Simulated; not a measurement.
# OC3SNH4, a composed functional: a self-consistent calculation at fixed positions

Program: an electronic-structure code (development build), plane waves with its own PAW datasets. The system is an isolated atom, molecule or cluster in a periodic box.

## Input

Lengths are in Å, energies in eV and positions fractional. Keys for the starting density, mixing and convergence are left out.

```yaml
crystal:
  lattice:
    - [11.4774, 0.0, 0.0]
    - [0.0, 10.246152, 0.0]
    - [0.0, 0.0, 13.656099]
  atoms:
    - { symbol: O, position: [0.657100778, 0.42006666, 0.643912681] }
    - { symbol: C, position: [0.595790434, 0.534788518, 0.616469728] }
    - { symbol: C, position: [0.554393687, 0.545286874, 0.526283882] }
    - { symbol: C, position: [0.511622893, 0.556759159, 0.436339436], spin: 1.0 }
    - { symbol: S, position: [0.527818737, 0.420636691, 0.351737754] }
    - { symbol: "N", position: [0.377475221, 0.385401757, 0.337610898] }
    - { symbol: H, position: [0.615870396, 0.386198877, 0.70032454] }
    - { symbol: H, position: [0.586319727, 0.614598243, 0.66590264] }
    - { symbol: H, position: [0.342899222, 0.464323373, 0.29967546] }
    - { symbol: H, position: [0.344235578, 0.394003878, 0.405215374] }
kpoints:
  mp_grid: { grid: [1, 1, 1], shift: [0.0, 0.0, 0.0] }
magnetization:
  spin_polarized: true
scf:
  occupations: { method: fermi_dirac, width: 0.0379 }
hamiltonian:
  pseudopotentials: { kind: paw }
  xc: { exchange: pbe, correlation: vwn5 }
basis:
  ecutwfc: 420
```

## Result

- Free energy: -2714.3101 eV per cell, -271.4310 eV per atom (its zero depends on the PAW datasets)
- Energy extrapolated to zero smearing: -2714.3101 eV per cell
- Valence electrons: 33
- k-points at the start of the run: 1
- Spin: collinear
- Total spin moment of the cell: about 1.0 μB

Electrons near each atom are the smooth valence density's integral over a sphere (radii in Å: O 0.95, C 1.06, S 1.32, N 1.02, H 0.66). The spheres may overlap, only waves up to 11 Å⁻¹ are summed, and the values aren't ionic charges. The spin moments are the program's own, from other spheres that don't overlap.

| Atom | Electrons | Spin moment, μB |
|---|---|---|
| O 1 | 5.93 | 0.01 |
| C 2 | 4.76 | 0.09 |
| C 3 | 4.53 | -0.03 |
| C 4 | 4.13 | 0.16 |
| S 5 | 5.61 | 0.02 |
| N 6 | 5.31 | 0.01 |
| H 7 | 1.05 | 0.01 |
| H 8 | 0.90 | 0.00 |
| H 9 | 0.93 | 0.00 |
| H 10 | 1.00 | 0.00 |

Long-wave Fourier components of the smooth valence density, as its integral over the cell times exp(-iG·r), in electrons:

| h k l | d, Å | Re | Im |
|---|---|---|---|
| 0 0 1 | 13.656 | -21.9 | -2.29 |
| 1 0 0 | 11.477 | -25.5 | 5.84 |
| 0 1 0 | 10.246 | -27.6 | -6.26 |
| 1 0 1 | 8.786 | 7.87 | -1.36 |
| 1 0 -1 | 8.786 | 26.9 | -7.67 |
| 0 1 1 | 8.196 | 15.3 | 3.67 |
| 0 1 -1 | 8.196 | 21.9 | 1.29 |
| 1 1 0 | 7.644 | 20.5 | -1.91 |
| 1 -1 0 | 7.644 | 22.3 | -9.19 |
| 0 0 2 | 6.828 | -0.05 | 1.37 |
| 1 1 1 | 6.670 | -3.48 | 4.54 |
| 1 1 -1 | 6.670 | -25.0 | 1.71 |
| 1 -1 1 | 6.670 | -10.7 | -0.34 |
| 1 -1 -1 | 6.670 | -20.1 | 11.0 |

This state isn't known to be the ground state.
